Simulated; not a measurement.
# Os3SI, PBEsol: a self-consistent calculation at fixed positions

Program: an electronic-structure code (development build), plane waves with its own PAW datasets. The cell is a known structure type with other elements put in, then strained and with its atoms displaced. It was generated, and needn't be a real material.

## Input

Lengths are in Å, energies in eV and positions fractional. Keys for the starting density, mixing and convergence are left out.

```yaml
crystal:
  lattice:
    - [4.45495, 0.059661, -0.058442]
    - [0.059661, 4.537134, 0.029897]
    - [-0.058442, 0.029897, 4.375058]
  atoms:
    - { symbol: Os, position: [0.537123, 0.911586, 0.014482] }
    - { symbol: Os, position: [0.021981, 0.520357, 0.889803] }
    - { symbol: Os, position: [0.906358, 0.034602, 0.525923] }
    - { symbol: S, position: [0.062598, 0.033491, 0.010019] }
    - { symbol: I, position: [0.47233, 0.492235, 0.462988] }
kpoints:
  mp_grid: { grid: [4, 4, 4], shift: [0.5, 0.5, 0.0] }
magnetization:
  spin_polarized: false
scf:
  occupations: { method: fermi_dirac }
  lower_state_search: "off"
hamiltonian:
  pseudopotentials: { kind: paw }
  xc: pbesol
basis:
  ecutwfc: 420
```

## Result

- Free energy: -42064.0128 eV per cell, -8412.8026 eV per atom (its zero depends on the PAW datasets)
- Energy extrapolated to zero smearing: -42063.9136 eV per cell
- Valence electrons: 71
- k-points at the start of the run: 32
- Spin: not polarised

Electrons near each atom are the smooth valence density's integral over a sphere (radii in Å: Os 1.40, S 1.32, I 1.40). The spheres may overlap, only waves up to 11 Å⁻¹ are summed, and the values aren't ionic charges.

| Atom | Electrons |
|---|---|
| Os 1 | 15.01 |
| Os 2 | 14.92 |
| Os 3 | 14.99 |
| S 4 | 6.42 |
| I 5 | 15.02 |

Long-wave Fourier components of the smooth valence density, as its integral over the cell times exp(-iG·r), in electrons:

| h k l | d, Å | Re | Im |
|---|---|---|---|
| 0 1 0 | 4.536 | 1.17 | 3.91 |
| 1 0 0 | 4.453 | 1.26 | 4.11 |
| 0 0 1 | 4.374 | 0.82 | 5.38 |
| 1 1 0 | 3.221 | 3.03 | 3.70 |
| 0 1 1 | 3.171 | 4.25 | 4.89 |
| 1 0 -1 | 3.163 | 3.01 | -13.8 |
| 1 -1 0 | 3.136 | 3.33 | 14.5 |
| 0 1 -1 | 3.127 | 4.47 | 10.8 |
| 1 0 1 | 3.079 | 2.29 | 6.92 |
| 1 1 -1 | 2.605 | -25.2 | -1.72 |
| 1 -1 -1 | 2.583 | -22.7 | 4.25 |
| 1 1 1 | 2.582 | -28.1 | -11.5 |
| 1 -1 1 | 2.515 | -22.5 | -6.77 |
| 0 2 0 | 2.268 | 23.5 | 1.56 |

This state isn't known to be the ground state.
